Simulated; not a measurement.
# SnCs2I5Na, r2SCAN: a self-consistent calculation at fixed positions

Program: an electronic-structure code (development build), plane waves with its own PAW datasets. The cell is a crystal's, with a point defect. It was generated, and needn't be a real material.

## Input

Lengths are in Å, energies in eV and positions fractional. Keys for the starting density, mixing and convergence are left out.

```yaml
crystal:
  lattice:
    - [0.022569, 5.83086, 5.679123]
    - [5.427158, -0.104553, 5.806245]
    - [5.269598, 5.800423, 0.053006]
  atoms:
    - { symbol: Sn, position: [0.490562, 0.506754, 0.501616] }
    - { symbol: Cs, position: [0.252339, 0.245691, 0.250585] }
    - { symbol: Cs, position: [0.728006, 0.73867, 0.758124] }
    - { symbol: I, position: [0.72244, 0.257304, 0.2834] }
    - { symbol: I, position: [0.244811, 0.750981, 0.742034] }
    - { symbol: I, position: [0.737892, 0.26867, 0.728439] }
    - { symbol: I, position: [0.257971, 0.266241, 0.741564] }
    - { symbol: I, position: [0.749885, 0.731752, 0.245686] }
    - { symbol: Na, position: [0.985053, 0.992539, 0.017737] }
kpoints:
  mp_grid: { grid: [3, 3, 3], shift: [0.0, 0.0, 0.0] }
magnetization:
  spin_polarized: false
scf:
  occupations: { method: fermi_dirac, width: 0.0216 }
  lower_state_search: "off"
hamiltonian:
  pseudopotentials: { kind: paw }
  xc: r2scan
basis:
  ecutwfc: 500
```

## Result

- Free energy: -56546.3656 eV per cell, -6282.9295 eV per atom (its zero depends on the PAW datasets)
- Energy extrapolated to zero smearing: -56546.3656 eV per cell
- Valence electrons: 126
- k-points at the start of the run: 14
- Spin: not polarised

Electrons near each atom are the smooth valence density's integral over a sphere (radii in Å: Sn 1.40, Cs 1.40, I 1.40, Na 1.40). The spheres may overlap, only waves up to 11 Å⁻¹ are summed, and the values aren't ionic charges.

| Atom | Electrons |
|---|---|
| Sn 1 | 12.57 |
| Cs 2 | 6.68 |
| Cs 3 | 6.68 |
| I 4 | 15.32 |
| I 5 | 15.29 |
| I 6 | 15.20 |
| I 7 | 15.23 |
| I 8 | 15.23 |
| Na 9 | 8.39 |

Long-wave Fourier components of the smooth valence density, as its integral over the cell times exp(-iG·r), in electrons:

| h k l | d, Å | Re | Im |
|---|---|---|---|
| 0 1 0 | 6.650 | -9.91 | -14.2 |
| 1 1 1 | 6.490 | -10.3 | 15.2 |
| 1 0 0 | 6.449 | -8.95 | 14.8 |
| 0 0 1 | 6.396 | -9.90 | 14.4 |
| 1 0 1 | 5.866 | 51.3 | -1.86 |
| 1 1 0 | 5.713 | 21.6 | 2.07 |
| 0 1 1 | 5.334 | 21.5 | 3.15 |
| 0 1 -1 | 4.118 | 14.6 | 6.84 |
| 2 1 1 | 4.068 | 14.3 | 3.48 |
| 1 -1 0 | 3.994 | 14.4 | -4.78 |
| 1 2 1 | 3.963 | -10.3 | 1.17 |
| 1 1 2 | 3.900 | 14.5 | 0.68 |
| 1 0 -1 | 3.837 | -10.1 | -0.53 |
| 1 -1 1 | 3.544 | 0.16 | -12.5 |

This state isn't known to be the ground state.
